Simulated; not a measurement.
# Li16Cl15S, r2SCAN: a self-consistent calculation at fixed positions

Program: an electronic-structure code (development build), plane waves with its own PAW datasets. The cell is a crystal's, with a point defect. It was generated, and needn't be a real material.

## Input

Lengths are in Å, energies in eV and positions fractional. Keys for the starting density, mixing and convergence are left out.

```yaml
crystal:
  lattice:
    - [-5.20283127, 5.20283127, 5.20283127]
    - [5.20283127, -5.20283127, 5.20283127]
    - [5.20283127, 5.20283127, -5.20283127]
  atoms:
    - { symbol: Li, position: [0.0, 0.0, 0.0] }
    - { symbol: Li, position: [0.0, 0.25, 0.75] }
    - { symbol: Li, position: [0.0, 0.5, 0.5] }
    - { symbol: Li, position: [0.0, 0.75, 0.25] }
    - { symbol: Li, position: [0.25, 0.0, 0.75] }
    - { symbol: Li, position: [0.25, 0.25, 0.5] }
    - { symbol: Li, position: [0.25, 0.5, 0.25] }
    - { symbol: Li, position: [0.25, 0.75, 0.0] }
    - { symbol: Li, position: [0.5, 0.0, 0.5] }
    - { symbol: Li, position: [0.5, 0.25, 0.25] }
    - { symbol: Li, position: [0.5, 0.5, 0.0] }
    - { symbol: Li, position: [0.5, 0.75, 0.75] }
    - { symbol: Li, position: [0.75, 0.0, 0.25] }
    - { symbol: Li, position: [0.75, 0.25, 0.0] }
    - { symbol: Li, position: [0.75, 0.5, 0.75] }
    - { symbol: Li, position: [0.75, 0.75, 0.5] }
    - { symbol: Cl, position: [0.5, 0.5, 0.5] }
    - { symbol: Cl, position: [0.5, 0.75, 0.25] }
    - { symbol: Cl, position: [0.5, 0.0, 0.0] }
    - { symbol: Cl, position: [0.5, 0.25, 0.75] }
    - { symbol: Cl, position: [0.75, 0.5, 0.25] }
    - { symbol: Cl, position: [0.75, 0.75, 0.0] }
    - { symbol: Cl, position: [0.75, 0.0, 0.75] }
    - { symbol: Cl, position: [0.75, 0.25, 0.5] }
    - { symbol: Cl, position: [0.0, 0.5, 0.0] }
    - { symbol: Cl, position: [0.0, 0.75, 0.75] }
    - { symbol: Cl, position: [0.0, 0.0, 0.5] }
    - { symbol: Cl, position: [0.0, 0.25, 0.25] }
    - { symbol: Cl, position: [0.25, 0.5, 0.75] }
    - { symbol: Cl, position: [0.25, 0.75, 0.5] }
    - { symbol: Cl, position: [0.25, 0.0, 0.25] }
    - { symbol: S, position: [0.25, 0.25, 0.0], spin: 1.0 }
kpoints:
  mp_grid: { grid: [3, 3, 3], shift: [0.5, 0.5, 0.5] }
magnetization:
  spin_polarized: true
scf:
  occupations: { method: gaussian, width: 0.0374 }
hamiltonian:
  pseudopotentials: { kind: paw }
  xc: r2scan
basis:
  ecutwfc: 500
```

## Result

- Free energy: -20503.3322 eV per cell, -640.7291 eV per atom (its zero depends on the PAW datasets)
- Energy extrapolated to zero smearing: -20503.3322 eV per cell
- Valence electrons: 159
- k-points at the start of the run: 14 (the crystal's symmetry wasn't imposed)
- Spin: collinear
- Total spin moment of the cell: about 1.0 μB

Electrons near each atom are the smooth valence density's integral over a sphere (radii in Å: Li 1.40, Cl 1.28, S 1.32). The spheres may overlap, only waves up to 11 Å⁻¹ are summed, and the values aren't ionic charges. The spin moments are the program's own, from other spheres that don't overlap.

| Atom | Electrons | Spin moment, μB |
|---|---|---|
| Li 1 | 2.59 | 0.00 |
| Li 2 | 2.59 | 0.00 |
| Li 3 | 2.56 | 0.00 |
| Li 4 | 2.56 | 0.00 |
| Li 5 | 2.56 | 0.02 |
| Li 6 | 2.56 | 0.00 |
| Li 7 | 2.56 | 0.02 |
| Li 8 | 2.56 | 0.00 |
| Li 9 | 2.56 | 0.00 |
| Li 10 | 2.59 | 0.00 |
| Li 11 | 2.59 | 0.00 |
| Li 12 | 2.56 | 0.00 |
| Li 13 | 2.56 | 0.00 |
| Li 14 | 2.56 | 0.00 |
| Li 15 | 2.56 | 0.00 |
| Li 16 | 2.56 | 0.00 |
| Cl 17 | 6.27 | 0.01 |
| Cl 18 | 6.27 | 0.01 |
| Cl 19 | 6.27 | 0.01 |
| Cl 20 | 6.27 | 0.01 |
| Cl 21 | 6.27 | 0.00 |
| Cl 22 | 6.27 | 0.00 |
| Cl 23 | 6.27 | 0.00 |
| Cl 24 | 6.27 | 0.00 |
| Cl 25 | 6.27 | 0.01 |
| Cl 26 | 6.27 | 0.01 |
| Cl 27 | 6.27 | 0.01 |
| Cl 28 | 6.27 | 0.01 |
| Cl 29 | 6.27 | 0.00 |
| Cl 30 | 6.27 | 0.00 |
| Cl 31 | 6.27 | 0.00 |
| S 32 | 5.15 | 0.59 |

Long-wave Fourier components of the smooth valence density, as its integral over the cell times exp(-iG·r), in electrons:

| h k l | d, Å | Re | Im |
|---|---|---|---|
| 0 0 1 | 7.358 | -0.99 | 0.00 |
| 0 1 0 | 7.358 | 0.00 | 0.99 |
| 0 1 -1 | 7.358 | 0.00 | 1.02 |
| 1 0 0 | 7.358 | 0.00 | 1.02 |
| 1 0 -1 | 7.358 | 0.00 | 0.99 |
| 1 -1 0 | 7.358 | -0.99 | 0.00 |
| 1 1 -1 | 5.203 | 1.10 | 0.00 |
| 1 -1 1 | 5.203 | -1.10 | 0.00 |
| 1 -1 -1 | 5.203 | -0.82 | 0.00 |
| 0 1 1 | 4.248 | 0.00 | 0.92 |
| 0 1 -2 | 4.248 | 0.00 | 1.06 |
| 0 2 -1 | 4.248 | 1.06 | 0.00 |
| 1 0 1 | 4.248 | 0.00 | 1.06 |
| 1 0 -2 | 4.248 | 0.00 | 0.92 |

This state isn't known to be the ground state.
